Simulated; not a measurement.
# O2Si4N4, a composed functional: a self-consistent calculation at fixed positions

Program: an electronic-structure code (development build), plane waves with its own PAW datasets. The cell matches entry 2300529 of the Crystallography Open Database, at 0.971 times its volume per atom.

## Input

Lengths are in Å, energies in eV and positions fractional. Keys for the starting density, mixing and convergence are left out.

```yaml
crystal:
  lattice:
    - [4.380953, 2.69978, 0.0]
    - [4.380953, -2.69978, 0.0]
    - [0.0, 0.0, -4.777601]
  atoms:
    - { symbol: O, position: [0.217, 0.783, 0.77] }
    - { symbol: O, position: [0.783, 0.217, 0.27] }
    - { symbol: Si, position: [0.326, 0.032, 0.703] }
    - { symbol: Si, position: [0.674, 0.968, 0.203] }
    - { symbol: Si, position: [0.968, 0.674, 0.703] }
    - { symbol: Si, position: [0.032, 0.326, 0.203] }
    - { symbol: "N", position: [0.3419, 0.0879, 0.36] }
    - { symbol: "N", position: [0.6581, 0.9121, 0.86] }
    - { symbol: "N", position: [0.9121, 0.6581, 0.36] }
    - { symbol: "N", position: [0.0879, 0.3419, 0.86] }
kpoints:
  mp_grid: { grid: [2, 2, 2], shift: [0, 0, 0] }
magnetization:
  spin_polarized: false
scf:
  occupations: { method: fermi_dirac }
hamiltonian:
  pseudopotentials: { kind: paw }
  xc:
    exchange: pbe
    correlation: pbe
    exx: { coeff: 0.371, omega: 0.196 }
basis:
  ecutwfc: 420
```

## Result

The hybrid ran on the mesh above. Its free energy and density were then corrected to a 4×4×4 mesh, by adding the change that a PBE run showed between the two meshes.

- Free energy: -5228.1834 eV per cell, -522.8183 eV per atom (its zero depends on the PAW datasets)
- Valence electrons: 48
- k-points at the start of the run: 6
- Spin: not polarised

Electrons near each atom are the smooth valence density's integral over a sphere (radii in Å: O 0.95, Si 1.40, N 1.02). The spheres may overlap, only waves up to 11 Å⁻¹ are summed, and the values aren't ionic charges.

| Atom | Electrons |
|---|---|
| O 1 | 6.00 |
| O 2 | 6.00 |
| Si 3 | 6.38 |
| Si 4 | 6.38 |
| Si 5 | 6.38 |
| Si 6 | 6.38 |
| N 7 | 5.50 |
| N 8 | 5.50 |
| N 9 | 5.50 |
| N 10 | 5.50 |

Long-wave Fourier components of the smooth valence density, as its integral over the cell times exp(-iG·r), in electrons:

| h k l | d, Å | Re | Im |
|---|---|---|---|
| 1 0 0 | 4.597 | 7.02 | 0.00 |
| 0 1 0 | 4.597 | 7.02 | 0.00 |
| 1 1 0 | 4.381 | -9.82 | 0.00 |
| 0 1 1 | 3.312 | -8.99 | -0.84 |
| 0 1 -1 | 3.312 | 8.99 | -0.84 |
| 1 0 1 | 3.312 | 8.99 | 0.84 |
| 1 0 -1 | 3.312 | -8.99 | 0.84 |
| 1 -1 0 | 2.700 | -8.80 | 0.00 |
| 2 1 0 | 2.569 | -4.96 | 0.00 |
| 1 2 0 | 2.569 | -4.96 | 0.00 |
| 0 0 2 | 2.389 | -10.9 | 12.6 |
| 1 -1 1 | 2.350 | -4.37 | 7.43 |
| 1 -1 -1 | 2.350 | 4.37 | 7.43 |
| 2 0 0 | 2.298 | -6.33 | 0.00 |

This state isn't known to be the ground state.
